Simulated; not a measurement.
# VO3Ba, PBE: a self-consistent calculation at fixed positions

Program: an electronic-structure code (development build), plane waves with its own PAW datasets. The cell is a known structure type with other elements put in, at an estimated volume. It was generated, and needn't be a real material.

## Input

Lengths are in Å, energies in eV and positions fractional. Keys for the starting density, mixing and convergence are left out.

```yaml
crystal:
  lattice:
    - [3.91232405, 0.0, 0.0]
    - [0.0, 3.91232405, 0.0]
    - [0.0, 0.0, 3.91232405]
  atoms:
    - { symbol: V, position: [0.0, 0.0, 0.0], spin: 1.0 }
    - { symbol: O, position: [0.5, 0.0, 0.0] }
    - { symbol: O, position: [0.0, 0.5, 0.0] }
    - { symbol: O, position: [0.0, 0.0, 0.5] }
    - { symbol: Ba, position: [0.5, 0.5, 0.5] }
kpoints:
  mp_grid: { grid: [5, 5, 5], shift: [0.5, 0.5, 0.5] }
magnetization:
  spin_polarized: true
scf:
  occupations: { method: fermi_dirac, width: 0.0261 }
hamiltonian:
  pseudopotentials: { kind: paw }
  xc: pbe
basis:
  ecutwfc: 420
```

## Result

- Free energy: -10570.2110 eV per cell, -2114.0422 eV per atom (its zero depends on the PAW datasets)
- Energy extrapolated to zero smearing: -10570.2086 eV per cell
- Valence electrons: 41
- k-points at the start of the run: 10
- Spin: collinear, with every site's spin moment under 0.01 μB

Electrons near each atom are the smooth valence density's integral over a sphere (radii in Å: V 1.40, O 0.95, Ba 1.40). The spheres may overlap, only waves up to 11 Å⁻¹ are summed, and the values aren't ionic charges.

| Atom | Electrons |
|---|---|
| V 1 | 13.19 |
| O 2 | 5.71 |
| O 3 | 5.71 |
| O 4 | 5.71 |
| Ba 5 | 7.50 |

Long-wave Fourier components of the smooth valence density, as its integral over the cell times exp(-iG·r), in electrons:

| h k l | d, Å | Re | Im |
|---|---|---|---|
| 0 0 1 | 3.912 | 9.55 | 0.00 |
| 0 1 0 | 3.912 | 9.55 | 0.00 |
| 1 0 0 | 3.912 | 9.55 | 0.00 |
| 0 1 1 | 2.766 | 6.38 | 0.00 |
| 0 1 -1 | 2.766 | 6.38 | 0.00 |
| 1 0 1 | 2.766 | 6.38 | 0.00 |
| 1 0 -1 | 2.766 | 6.38 | 0.00 |
| 1 1 0 | 2.766 | 6.38 | 0.00 |
| 1 -1 0 | 2.766 | 6.38 | 0.00 |
| 1 1 1 | 2.259 | -5.79 | 0.00 |
| 1 1 -1 | 2.259 | -5.79 | 0.00 |
| 1 -1 1 | 2.259 | -5.79 | 0.00 |
| 1 -1 -1 | 2.259 | -5.79 | 0.00 |
| 0 0 2 | 1.956 | 15.1 | 0.00 |

This state isn't known to be the ground state.
